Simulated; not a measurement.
# Tl4Hf2S6, PBEsol: a self-consistent calculation at fixed positions

Program: an electronic-structure code (development build), plane waves with its own PAW datasets. The cell is a known structure type with other elements put in, at an estimated volume. It was generated, and needn't be a real material.

## Input

Lengths are in Å, energies in eV and positions fractional. Keys for the starting density, mixing and convergence are left out.

```yaml
crystal:
  lattice:
    - [7.993254, 0.0, 0.0]
    - [0.0, 3.801893, 0.0]
    - [-1.350035, 0.0, 10.28781]
  atoms:
    - { symbol: Tl, position: [0.06374, 0.25, 0.66029] }
    - { symbol: Tl, position: [0.93626, 0.75, 0.33971] }
    - { symbol: Tl, position: [0.75009, 0.25, 0.00227] }
    - { symbol: Tl, position: [0.24991, 0.75, 0.99773] }
    - { symbol: Hf, position: [0.41111, 0.25, 0.33548] }
    - { symbol: Hf, position: [0.58889, 0.75, 0.66452] }
    - { symbol: S, position: [0.1362, 0.25, 0.1927] }
    - { symbol: S, position: [0.8638, 0.75, 0.8073] }
    - { symbol: S, position: [0.4565, 0.25, 0.7868] }
    - { symbol: S, position: [0.5435, 0.75, 0.2132] }
    - { symbol: S, position: [0.6888, 0.25, 0.51506] }
    - { symbol: S, position: [0.3112, 0.75, 0.48494] }
kpoints:
  mp_grid: { grid: [3, 5, 2], shift: [0.0, 0.5, 0.5] }
magnetization:
  spin_polarized: false
scf:
  occupations: { method: fermi_dirac }
  lower_state_search: "off"
hamiltonian:
  pseudopotentials: { kind: paw }
  xc: pbesol
basis:
  ecutwfc: 420
```

## Result

- Free energy: -81699.8628 eV per cell, -6808.3219 eV per atom (its zero depends on the PAW datasets)
- Energy extrapolated to zero smearing: -81699.8624 eV per cell
- Valence electrons: 140
- k-points at the start of the run: 9
- Spin: not polarised

Electrons near each atom are the smooth valence density's integral over a sphere (radii in Å: Tl 1.40, Hf 1.40, S 1.32). The spheres may overlap, only waves up to 11 Å⁻¹ are summed, and the values aren't ionic charges.

| Atom | Electrons |
|---|---|
| Tl 1 | 11.15 |
| Tl 2 | 11.15 |
| Tl 3 | 11.16 |
| Tl 4 | 11.16 |
| Hf 5 | 23.85 |
| Hf 6 | 23.85 |
| S 7 | 5.29 |
| S 8 | 5.29 |
| S 9 | 5.31 |
| S 10 | 5.31 |
| S 11 | 5.35 |
| S 12 | 5.35 |

Long-wave Fourier components of the smooth valence density, as its integral over the cell times exp(-iG·r), in electrons:

| h k l | d, Å | Re | Im |
|---|---|---|---|
| 0 0 1 | 10.288 | -18.7 | 0.00 |
| 1 0 0 | 7.925 | -26.8 | 0.00 |
| 1 0 -1 | 6.715 | 32.6 | 0.00 |
| 1 0 1 | 5.917 | -5.66 | 0.00 |
| 0 0 2 | 5.144 | -15.6 | 0.00 |
| 1 0 -2 | 4.596 | -2.21 | 0.00 |
| 1 0 2 | 4.079 | 20.9 | 0.00 |
| 2 0 0 | 3.963 | 12.1 | 0.00 |
| 2 0 -1 | 3.871 | -57.1 | 0.00 |
| 0 1 1 | 3.566 | -18.4 | 0.00 |
| 0 1 -1 | 3.566 | 18.4 | 0.00 |
| 2 0 1 | 3.546 | 5.03 | 0.00 |
| 0 0 3 | 3.429 | 52.6 | 0.00 |
| 1 1 0 | 3.428 | -10.8 | 0.00 |

This state isn't known to be the ground state.
